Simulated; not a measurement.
# Ir11Hf4B16, PBE: a self-consistent calculation at fixed positions

Program: an electronic-structure code (development build), plane waves with its own PAW datasets. The cell is a crystal's, with a point defect. It was generated, and needn't be a real material.

## Input

Lengths are in Å, energies in eV and positions fractional. Keys for the starting density, mixing and convergence are left out.

```yaml
crystal:
  lattice:
    - [7.49789, 0.064429, -0.274767]
    - [-3.820083, 6.630129, 3.754585]
    - [-0.253871, 0.080211, 7.08404]
  atoms:
    - { symbol: Ir, position: [0.085476, 0.333646, 0.463753] }
    - { symbol: Ir, position: [0.070035, 0.337699, 0.965436] }
    - { symbol: Ir, position: [0.740864, 0.07329, 0.337713] }
    - { symbol: Ir, position: [0.73276, 0.063231, 0.841338] }
    - { symbol: Ir, position: [0.676705, 0.754335, 0.242824] }
    - { symbol: Ir, position: [0.659921, 0.731921, 0.761111] }
    - { symbol: Ir, position: [0.918143, 0.665471, 0.037412] }
    - { symbol: Ir, position: [0.255855, 0.929529, 0.163518] }
    - { symbol: Ir, position: [0.261722, 0.936877, 0.662734] }
    - { symbol: Ir, position: [0.333703, 0.255066, 0.25606] }
    - { symbol: Ir, position: [0.322636, 0.262226, 0.750032] }
    - { symbol: Hf, position: [0.340904, 0.661784, 0.038628] }
    - { symbol: Hf, position: [0.329492, 0.675796, 0.536201] }
    - { symbol: Hf, position: [0.667408, 0.326449, 0.444623] }
    - { symbol: Hf, position: [0.665052, 0.334764, 0.952574] }
    - { symbol: B, position: [0.999317, 0.999817, 0.990852] }
    - { symbol: B, position: [0.002066, 0.994029, 0.482953] }
    - { symbol: B, position: [0.017033, 0.000628, 0.250291] }
    - { symbol: B, position: [0.997714, 0.991868, 0.76793] }
    - { symbol: B, position: [0.399144, 0.440449, 0.41557] }
    - { symbol: B, position: [0.389077, 0.442909, 0.896256] }
    - { symbol: B, position: [0.947743, 0.399051, 0.176156] }
    - { symbol: B, position: [0.954769, 0.387993, 0.673643] }
    - { symbol: B, position: [0.56229, 0.960111, 0.153725] }
    - { symbol: B, position: [0.557422, 0.953779, 0.654098] }
    - { symbol: B, position: [0.604995, 0.561562, 0.097928] }
    - { symbol: B, position: [0.591005, 0.554765, 0.598111] }
    - { symbol: B, position: [0.037254, 0.605154, 0.328047] }
    - { symbol: B, position: [0.042733, 0.603435, 0.818632] }
    - { symbol: B, position: [0.431739, 0.045773, 0.348536] }
    - { symbol: B, position: [0.443575, 0.038998, 0.867657] }
kpoints:
  mp_grid: { grid: [3, 3, 3], shift: [0.0, 0.5, 0.5] }
magnetization:
  spin_polarized: false
scf:
  occupations: { method: fermi_dirac }
  lower_state_search: "off"
hamiltonian:
  pseudopotentials: { kind: paw }
  xc: pbe
basis:
  ecutwfc: 420
```

## Result

- Free energy: -196678.9179 eV per cell, -6344.4812 eV per atom (its zero depends on the PAW datasets)
- Energy extrapolated to zero smearing: -196678.7671 eV per cell
- Valence electrons: 339
- k-points at the start of the run: 14
- Spin: not polarised

Electrons near each atom are the smooth valence density's integral over a sphere (radii in Å: Ir 1.40, Hf 1.40, B 1.15). The spheres may overlap, only waves up to 11 Å⁻¹ are summed, and the values aren't ionic charges.

| Atom | Electrons |
|---|---|
| Ir 1 | 16.42 |
| Ir 2 | 16.45 |
| Ir 3 | 16.41 |
| Ir 4 | 16.50 |
| Ir 5 | 16.33 |
| Ir 6 | 16.46 |
| Ir 7 | 16.48 |
| Ir 8 | 16.47 |
| Ir 9 | 16.36 |
| Ir 10 | 16.48 |
| Ir 11 | 16.50 |
| Hf 12 | 24.15 |
| Hf 13 | 24.13 |
| Hf 14 | 24.16 |
| Hf 15 | 24.12 |
| B 16 | 3.18 |
| B 17 | 2.93 |
| B 18 | 3.06 |
| B 19 | 3.07 |
| B 20 | 3.27 |
| B 21 | 3.28 |
| B 22 | 3.25 |
| B 23 | 3.01 |
| B 24 | 3.35 |
| B 25 | 3.32 |
| B 26 | 3.34 |
| B 27 | 3.01 |
| B 28 | 2.95 |
| B 29 | 2.91 |
| B 30 | 3.37 |
| B 31 | 3.25 |

Long-wave Fourier components of the smooth valence density, as its integral over the cell times exp(-iG·r), in electrons:

| h k l | d, Å | Re | Im |
|---|---|---|---|
| 0 1 0 | 6.620 | -14.6 | -13.1 |
| 1 0 0 | 6.566 | -38.8 | -7.10 |
| 1 -1 0 | 6.464 | -21.4 | 15.0 |
| 0 1 1 | 6.298 | -8.13 | 14.3 |
| 0 0 1 | 6.175 | 16.2 | -5.32 |
| 1 -1 -1 | 5.335 | 7.91 | -13.1 |
| 1 0 1 | 4.961 | 13.5 | 7.61 |
| 1 -2 -1 | 4.164 | -8.29 | 3.19 |
| 1 0 -1 | 4.144 | 5.85 | 13.4 |
| 1 1 1 | 4.026 | -6.70 | 5.52 |
| 1 -1 1 | 3.917 | -1.58 | -8.75 |
| 1 1 0 | 3.832 | 23.8 | -6.77 |
| 0 2 1 | 3.784 | -2.03 | -6.24 |
| 1 -2 0 | 3.771 | 28.5 | -8.81 |

This state isn't known to be the ground state.
